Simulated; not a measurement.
# TaAl3, a composed functional: a self-consistent calculation at fixed positions

Program: an electronic-structure code (development build), plane waves with its own PAW datasets. The cell matches entry 4312726 of the Crystallography Open Database, at 1.050 times its volume per atom.

## Input

Lengths are in Å, energies in eV and positions fractional. Keys for the starting density, mixing and convergence are left out.

```yaml
crystal:
  lattice:
    - [0.0, 3.903874, 0.0]
    - [3.903874, 0.0, 0.0]
    - [1.951937, 1.951937, -4.339772]
  atoms:
    - { symbol: Ta, position: [0.5, 0.5, 0.0] }
    - { symbol: Al, position: [0.0, 0.0, 0.0] }
    - { symbol: Al, position: [0.75, 0.25, 0.5] }
    - { symbol: Al, position: [0.25, 0.75, 0.5] }
kpoints:
  mp_grid: { grid: [3, 3, 3], shift: [0, 0, 0] }
magnetization:
  spin_polarized: false
scf:
  occupations: { method: fermi_dirac, width: 0.0108 }
hamiltonian:
  pseudopotentials: { kind: paw }
  xc:
    exchange: pbe
    correlation: pbe
    exx: { coeff: 0.432, omega: 0.218 }
basis:
  ecutwfc: 420
```

## Result

The hybrid ran on the mesh above. Its free energy and density were then corrected to a 5×5×4 mesh, by adding the change that a PBE run showed between the two meshes.

- Free energy: -11549.1872 eV per cell, -2887.2968 eV per atom (its zero depends on the PAW datasets)
- Valence electrons: 22
- k-points at the start of the run: 6
- Spin: not polarised

Electrons near each atom are the smooth valence density's integral over a sphere (radii in Å: Ta 1.40, Al 1.40). The spheres may overlap, only waves up to 11 Å⁻¹ are summed, and the values aren't ionic charges.

| Atom | Electrons |
|---|---|
| Ta 1 | 11.21 |
| Al 2 | 2.28 |
| Al 3 | 2.23 |
| Al 4 | 2.23 |

Long-wave Fourier components of the smooth valence density, as its integral over the cell times exp(-iG·r), in electrons:

| h k l | d, Å | Re | Im |
|---|---|---|---|
| 0 0 1 | 4.340 | 7.78 | 0.00 |
| 0 1 0 | 3.560 | -6.98 | 0.00 |
| 0 1 1 | 3.560 | -6.98 | 0.00 |
| 1 0 0 | 3.560 | -6.98 | 0.00 |
| 1 0 1 | 3.560 | -6.98 | 0.00 |
| 1 1 1 | 2.760 | 5.55 | 0.00 |
| 1 -1 0 | 2.760 | 5.53 | 0.00 |
| 1 1 0 | 2.329 | 4.51 | 0.00 |
| 1 1 2 | 2.329 | 4.51 | 0.00 |
| 1 -1 1 | 2.329 | 4.51 | 0.00 |
| 1 -1 -1 | 2.329 | 4.51 | 0.00 |
| 0 1 2 | 2.324 | -4.33 | 0.00 |
| 0 1 -1 | 2.324 | -4.33 | 0.00 |
| 1 0 2 | 2.324 | -4.33 | 0.00 |

This state isn't known to be the ground state.
